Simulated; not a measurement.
# Se4B2Rb, r2SCAN: a self-consistent calculation at fixed positions

Program: an electronic-structure code (development build), plane waves with its own PAW datasets. The cell is a known structure type with other elements put in, then strained and with its atoms displaced. It was generated, and needn't be a real material.

## Input

Lengths are in Å, energies in eV and positions fractional. Keys for the starting density, mixing and convergence are left out.

```yaml
crystal:
  lattice:
    - [0.002864, 5.80034, 0.013188]
    - [5.794553, 0.002864, -0.006561]
    - [2.904838, 2.889283, -5.397657]
  atoms:
    - { symbol: Se, position: [0.381232, 0.401764, 0.742234] }
    - { symbol: Se, position: [0.60328, 0.109305, 0.284108] }
    - { symbol: Se, position: [0.867918, 0.845706, 0.74072] }
    - { symbol: Se, position: [0.088265, 0.56927, 0.27418] }
    - { symbol: B, position: [0.749195, 0.235809, 0.523632] }
    - { symbol: B, position: [0.523233, 0.506985, 0.999256] }
    - { symbol: Rb, position: [0.997668, 0.006397, 0.997083] }
kpoints:
  mp_grid: { grid: [4, 4, 4], shift: [0.0, 0.0, 0.5] }
magnetization:
  spin_polarized: false
scf:
  occupations: { method: fermi_dirac, width: 0.0953 }
  lower_state_search: "off"
hamiltonian:
  pseudopotentials: { kind: paw }
  xc: r2scan
basis:
  ecutwfc: 500
```

## Result

- Free energy: -25497.8351 eV per cell, -3642.5479 eV per atom (its zero depends on the PAW datasets)
- Energy extrapolated to zero smearing: -25497.7520 eV per cell
- Valence electrons: 79
- k-points at the start of the run: 32
- Spin: not polarised

Electrons near each atom are the smooth valence density's integral over a sphere (radii in Å: Se 1.40, B 1.15, Rb 1.40). The spheres may overlap, only waves up to 11 Å⁻¹ are summed, and the values aren't ionic charges.

| Atom | Electrons |
|---|---|
| Se 1 | 14.87 |
| Se 2 | 14.88 |
| Se 3 | 14.94 |
| Se 4 | 14.95 |
| B 5 | 2.19 |
| B 6 | 2.11 |
| Rb 7 | 7.86 |

Long-wave Fourier components of the smooth valence density, as its integral over the cell times exp(-iG·r), in electrons:

| h k l | d, Å | Re | Im |
|---|---|---|---|
| 0 0 1 | 5.401 | 0.17 | 0.84 |
| 1 0 0 | 5.120 | 4.40 | 4.40 |
| 0 1 1 | 5.111 | -1.85 | 1.23 |
| 0 1 0 | 5.101 | -0.66 | -1.81 |
| 1 0 1 | 5.101 | 4.86 | -4.06 |
| 1 1 1 | 4.101 | 5.21 | 3.73 |
| 1 -1 0 | 4.097 | 5.53 | 1.15 |
| 1 -1 -1 | 3.272 | 9.29 | -45.1 |
| 1 1 0 | 3.269 | -1.93 | 42.9 |
| 1 1 2 | 3.264 | 10.8 | -44.7 |
| 1 -1 1 | 3.257 | 11.3 | 44.8 |
| 1 0 -1 | 3.065 | 3.64 | -0.16 |
| 0 1 2 | 3.061 | 9.32 | -1.09 |
| 0 1 -1 | 3.055 | 7.57 | 2.57 |

This state isn't known to be the ground state.
